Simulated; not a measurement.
# Ru2LaO6Ag3, a composed functional: a self-consistent calculation at fixed positions

Program: an electronic-structure code (development build), plane waves with its own PAW datasets. The cell is a slab in vacuum. It was generated, and needn't be a real material.

## Input

Lengths are in Å, energies in eV and positions fractional. Keys for the starting density, mixing and convergence are left out.

```yaml
crystal:
  lattice:
    - [5.436217, 0.0, 0.0]
    - [2.446858, 9.157237, 0.0]
    - [0.0, 0.0, 20.10412358]
  atoms:
    - { symbol: Ru, position: [0.851135, 0.185506, 0.50108451] }
    - { symbol: Ru, position: [0.426792, 0.050114, 0.44263937] }
    - { symbol: La, position: [0.304453, 0.321365, 0.56765856] }
    - { symbol: O, position: [0.49901, 0.261008, 0.47284445] }
    - { symbol: O, position: [0.746538, 0.984468, 0.48252742] }
    - { symbol: O, position: [0.456399, 0.501896, 0.57720117] }
    - { symbol: O, position: [0.26961, 0.875402, 0.42279883] }
    - { symbol: O, position: [0.214733, 0.089492, 0.54413658] }
    - { symbol: O, position: [0.933767, 0.388256, 0.52238157] }
    - { symbol: Ag, position: [0.356314, 0.683875, 0.50460894] }
    - { symbol: Ag, position: [0.88986, 0.547372, 0.44021521] }
    - { symbol: Ag, position: [0.84859, 0.788083, 0.55138527] }
kpoints:
  mp_grid: { grid: [4, 2, 1], shift: [0.0, 0.0, 0.0] }
magnetization:
  spin_polarized: false
scf:
  occupations: { method: fermi_dirac }
  lower_state_search: "off"
hamiltonian:
  pseudopotentials: { kind: paw }
  xc: { exchange: pbe, correlation: lyp }
efield:
  axis: 3
  dipole_correction: true
basis:
  ecutwfc: 420
```

## Result

- Free energy: -44158.9868 eV per cell, -3679.9156 eV per atom (its zero depends on the PAW datasets)
- Energy extrapolated to zero smearing: -44158.8013 eV per cell
- Valence electrons: 136
- k-points at the start of the run: 6
- Spin: not polarised

Electrons near each atom are the smooth valence density's integral over a sphere (radii in Å: Ru 1.40, La 1.40, O 0.95, Ag 1.40). The spheres may overlap, only waves up to 11 Å⁻¹ are summed, and the values aren't ionic charges.

| Atom | Electrons |
|---|---|
| Ru 1 | 14.99 |
| Ru 2 | 14.94 |
| La 3 | 8.60 |
| O 4 | 5.67 |
| O 5 | 5.58 |
| O 6 | 5.55 |
| O 7 | 5.37 |
| O 8 | 5.48 |
| O 9 | 5.60 |
| Ag 10 | 17.83 |
| Ag 11 | 17.80 |
| Ag 12 | 17.81 |

Long-wave Fourier components of the smooth valence density, as its integral over the cell times exp(-iG·r), in electrons:

| h k l | d, Å | Re | Im |
|---|---|---|---|
| 0 0 1 | 20.104 | -128 | -0.66 |
| 0 0 2 | 10.052 | 108 | 1.26 |
| 0 1 0 | 9.157 | -0.16 | 4.47 |
| 0 1 1 | 8.334 | -0.11 | -7.81 |
| 0 1 -1 | 8.334 | -0.50 | -0.21 |
| 0 1 2 | 6.769 | 1.83 | 8.99 |
| 0 1 -2 | 6.769 | 1.19 | -3.62 |
| 0 0 3 | 6.701 | -78.7 | -1.64 |
| 0 1 3 | 5.408 | -4.84 | -7.46 |
| 0 1 -3 | 5.408 | -1.09 | 6.10 |
| 1 0 0 | 5.252 | 0.00 | 3.82 |
| 1 1 0 | 5.168 | -10.7 | 0.10 |
| 1 0 1 | 5.081 | 0.22 | -3.40 |
| 1 0 -1 | 5.081 | -0.93 | -5.42 |

This state isn't known to be the ground state.
